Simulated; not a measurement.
# S2O4Yb4, RPBE +U: a self-consistent calculation at fixed positions

Program: an electronic-structure code (development build), plane waves with its own PAW datasets. The cell is a known structure type with other elements put in, at an estimated volume. It was generated, and needn't be a real material.

## Input

Lengths are in Å, energies in eV and positions fractional. Keys for the starting density, mixing and convergence are left out.

```yaml
crystal:
  lattice:
    - [1.864943, 3.230175, 0.0]
    - [-3.729886, 6.46035, 0.0]
    - [0.0, 0.0, 6.641597]
  symmetry: { detect: false, time_reversal: true }
  atoms:
    - { symbol: S, position: [0.0, 0.0, 0.0] }
    - { symbol: S, position: [0.0, 0.5, 0.0] }
    - { symbol: O, position: [0.3333, 0.1667, 0.62] }
    - { symbol: O, position: [0.3333, 0.6667, 0.62] }
    - { symbol: O, position: [0.6667, 0.3333, 0.38] }
    - { symbol: O, position: [0.6667, 0.8333, 0.38] }
    - { symbol: Yb, position: [0.3333, 0.1667, 0.29], spin: 1.0 }
    - { symbol: Yb, position: [0.3333, 0.6667, 0.29], spin: 1.0 }
    - { symbol: Yb, position: [0.6667, 0.3333, 0.71], spin: 1.0 }
    - { symbol: Yb, position: [0.6667, 0.8333, 0.71], spin: 1.0 }
kpoints:
  mp_grid: { grid: [6, 3, 3], shift: [0.0, 0.0, 0.5] }
magnetization:
  spin_polarized: true
scf:
  occupations: { method: gaussian, width: 0.0319 }
  lower_state_search: standard
hamiltonian:
  pseudopotentials: { kind: paw }
  xc: rpbe
  hubbard:
    projectors: all-electron-ortho-atomic
    sites: [{ species: Yb, l: f, u_eff: 5.37 }]
    double_counting: amf
basis:
  ecutwfc: 420
```

## Result

- Free energy: -59338.8653 eV per cell, -5933.8865 eV per atom (its zero depends on the PAW datasets)
- Energy extrapolated to zero smearing: -59338.8653 eV per cell
- Valence electrons: 132
- k-points at the start of the run: 28
- Spin: collinear
- Total spin moment of the cell: about 0.0 μB

Electrons near each atom are the smooth valence density's integral over a sphere (radii in Å: S 1.32, O 0.95, Yb 1.40). The spheres may overlap, only waves up to 11 Å⁻¹ are summed, and the values aren't ionic charges. The spin moments are the program's own, from other spheres that don't overlap.

| Atom | Electrons | Spin moment, μB |
|---|---|---|
| S 1 | 5.45 | 0.00 |
| S 2 | 5.45 | 0.00 |
| O 3 | 5.78 | 0.00 |
| O 4 | 5.78 | 0.00 |
| O 5 | 5.78 | 0.00 |
| O 6 | 5.78 | 0.00 |
| Yb 7 | 22.04 | 0.99 |
| Yb 8 | 22.04 | 0.99 |
| Yb 9 | 22.04 | -0.99 |
| Yb 10 | 22.04 | -0.99 |

Long-wave Fourier components of the smooth valence density, as its integral over the cell times exp(-iG·r), in electrons:

| h k l | d, Å | Re | Im |
|---|---|---|---|
| 0 0 1 | 6.642 | -27.8 | 0.00 |
| 0 0 2 | 3.321 | -52.7 | 0.00 |
| 0 2 0 | 3.230 | -37.6 | 0.00 |
| 1 0 0 | 3.230 | -37.5 | 0.00 |
| 1 2 0 | 3.230 | -37.5 | 0.00 |
| 0 2 1 | 2.905 | -23.1 | 0.00 |
| 0 2 -1 | 2.905 | 62.5 | 0.00 |
| 1 0 1 | 2.905 | -23.2 | 0.00 |
| 1 0 -1 | 2.905 | 62.5 | 0.00 |
| 1 2 1 | 2.905 | 62.5 | 0.00 |
| 1 2 -1 | 2.905 | -23.2 | 0.00 |
| 0 2 2 | 2.316 | 36.0 | 0.00 |
| 0 2 -2 | 2.316 | 16.2 | 0.00 |
| 1 0 2 | 2.316 | 36.0 | 0.00 |

This state isn't known to be the ground state.
